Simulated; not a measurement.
# BiBr2Rb, r2SCAN: a self-consistent calculation at fixed positions

Program: an electronic-structure code (development build), plane waves with its own PAW datasets. The cell is a known structure type with other elements put in, at an estimated volume. It was generated, and needn't be a real material.

## Input

Lengths are in Å, energies in eV and positions fractional. Keys for the starting density, mixing and convergence are left out.

```yaml
crystal:
  lattice:
    - [1.302107, -4.496547, 0.0]
    - [1.302107, -2.059741, -3.997049]
    - [8.414938, 0.0, 0.0]
  atoms:
    - { symbol: Bi, position: [0.5, 0.5, 0.5] }
    - { symbol: Br, position: [0.75, 0.75, 0.75] }
    - { symbol: Br, position: [0.25, 0.25, 0.25] }
    - { symbol: Rb, position: [0.0, 0.0, 0.0] }
kpoints:
  mp_grid: { grid: [5, 5, 3], shift: [0.5, 0.5, 0.0] }
magnetization:
  spin_polarized: false
scf:
  occupations: { method: fermi_dirac }
  lower_state_search: "off"
hamiltonian:
  pseudopotentials: { kind: paw }
  xc: r2scan
basis:
  ecutwfc: 500
```

## Result

- Free energy: -21277.3719 eV per cell, -5319.3430 eV per atom (its zero depends on the PAW datasets)
- Energy extrapolated to zero smearing: -21277.2934 eV per cell
- Valence electrons: 38
- k-points at the start of the run: 24
- Spin: not polarised

Electrons near each atom are the smooth valence density's integral over a sphere (radii in Å: Bi 1.40, Br 1.40, Rb 1.40). The spheres may overlap, only waves up to 11 Å⁻¹ are summed, and the values aren't ionic charges.

| Atom | Electrons |
|---|---|
| Bi 1 | 12.56 |
| Br 2 | 6.05 |
| Br 3 | 6.05 |
| Rb 4 | 7.48 |

Long-wave Fourier components of the smooth valence density, as its integral over the cell times exp(-iG·r), in electrons:

| h k l | d, Å | Re | Im |
|---|---|---|---|
| 0 0 1 | 7.969 | -5.61 | 0.00 |
| 0 1 0 | 3.997 | -4.44 | 0.00 |
| 1 0 0 | 3.997 | -4.44 | 0.00 |
| 1 1 1 | 3.997 | -4.45 | 0.00 |
| 0 0 2 | 3.985 | 6.95 | 0.00 |
| 0 1 1 | 3.839 | 6.86 | 0.00 |
| 1 0 1 | 3.839 | 6.86 | 0.00 |
| 1 1 0 | 3.839 | 6.87 | 0.00 |
| 0 1 -1 | 3.355 | 20.4 | 0.00 |
| 1 0 -1 | 3.355 | 20.4 | 0.00 |
| 1 1 2 | 3.355 | 20.4 | 0.00 |
| 1 1 -1 | 3.092 | -3.78 | 0.00 |
| 0 1 2 | 3.092 | -3.77 | 0.00 |
| 1 0 2 | 3.092 | -3.77 | 0.00 |

This state isn't known to be the ground state.
